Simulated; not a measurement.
# Ca2Mn2Sb4, r2SCAN: a self-consistent calculation at fixed positions

Program: an electronic-structure code (development build), plane waves with its own PAW datasets. The cell is a known structure type with other elements put in, then strained and with its atoms displaced. It was generated, and needn't be a real material.

## Input

Lengths are in Å, energies in eV and positions fractional. Keys for the starting density, mixing and convergence are left out.

```yaml
crystal:
  lattice:
    - [4.329348, 0.06443, 0.027366]
    - [0.06443, 4.423914, -0.055625]
    - [0.067382, -0.13696, 10.730462]
  atoms:
    - { symbol: Ca, position: [0.975762, 0.512441, 0.725472] }
    - { symbol: Ca, position: [0.502069, 0.014581, 0.279039] }
    - { symbol: Mn, position: [0.008606, 0.016659, 0.015697] }
    - { symbol: Mn, position: [0.482125, 0.500421, 0.999663] }
    - { symbol: Sb, position: [0.975773, 0.975364, 0.490975] }
    - { symbol: Sb, position: [0.487613, 0.477448, 0.490465] }
    - { symbol: Sb, position: [0.982597, 0.504485, 0.163169] }
    - { symbol: Sb, position: [0.50547, 0.983754, 0.83727] }
kpoints:
  mp_grid: { grid: [4, 4, 2], shift: [0.5, 0.0, 0.0] }
magnetization:
  spin_polarized: false
scf:
  occupations: { method: fermi_dirac, width: 0.015 }
  lower_state_search: "off"
hamiltonian:
  pseudopotentials: { kind: paw }
  xc: r2scan
basis:
  ecutwfc: 500
```

## Result

- Free energy: -37447.7401 eV per cell, -4680.9675 eV per atom (its zero depends on the PAW datasets)
- Energy extrapolated to zero smearing: -37447.7362 eV per cell
- Valence electrons: 110
- k-points at the start of the run: 16
- Spin: not polarised

Electrons near each atom are the smooth valence density's integral over a sphere (radii in Å: Ca 1.40, Mn 1.40, Sb 1.40). The spheres may overlap, only waves up to 11 Å⁻¹ are summed, and the values aren't ionic charges.

| Atom | Electrons |
|---|---|
| Ca 1 | 8.37 |
| Ca 2 | 8.45 |
| Mn 3 | 14.13 |
| Mn 4 | 14.12 |
| Sb 5 | 13.13 |
| Sb 6 | 13.13 |
| Sb 7 | 13.20 |
| Sb 8 | 13.15 |

Long-wave Fourier components of the smooth valence density, as the integral over the cell of the density times exp(-iG·r), in electrons:

| h k l | d, Å | Re | Im |
|---|---|---|---|
| 0 0 1 | 10.727 | 12.2 | -3.04 |
| 0 0 2 | 5.364 | 24.4 | 0.82 |
| 0 1 0 | 4.421 | -0.11 | 0.27 |
| 1 0 0 | 4.328 | -0.23 | 1.61 |
| 0 1 -1 | 4.125 | 1.69 | -4.62 |
| 0 1 1 | 4.051 | -2.31 | 3.40 |
| 1 0 1 | 4.032 | -0.01 | -8.54 |
| 1 0 -1 | 3.995 | 0.52 | 4.16 |
| 0 0 3 | 3.576 | -11.4 | -6.92 |
| 0 1 -2 | 3.455 | 0.40 | -20.8 |
| 1 0 2 | 3.390 | 0.40 | -26.4 |
| 0 1 2 | 3.370 | -0.63 | 17.4 |
| 1 0 -2 | 3.347 | -0.97 | 20.7 |
| 1 1 0 | 3.140 | 9.07 | 3.11 |

This state isn't known to be the ground state. Spin polarisation was switched off, and a magnetic state may lie much lower.
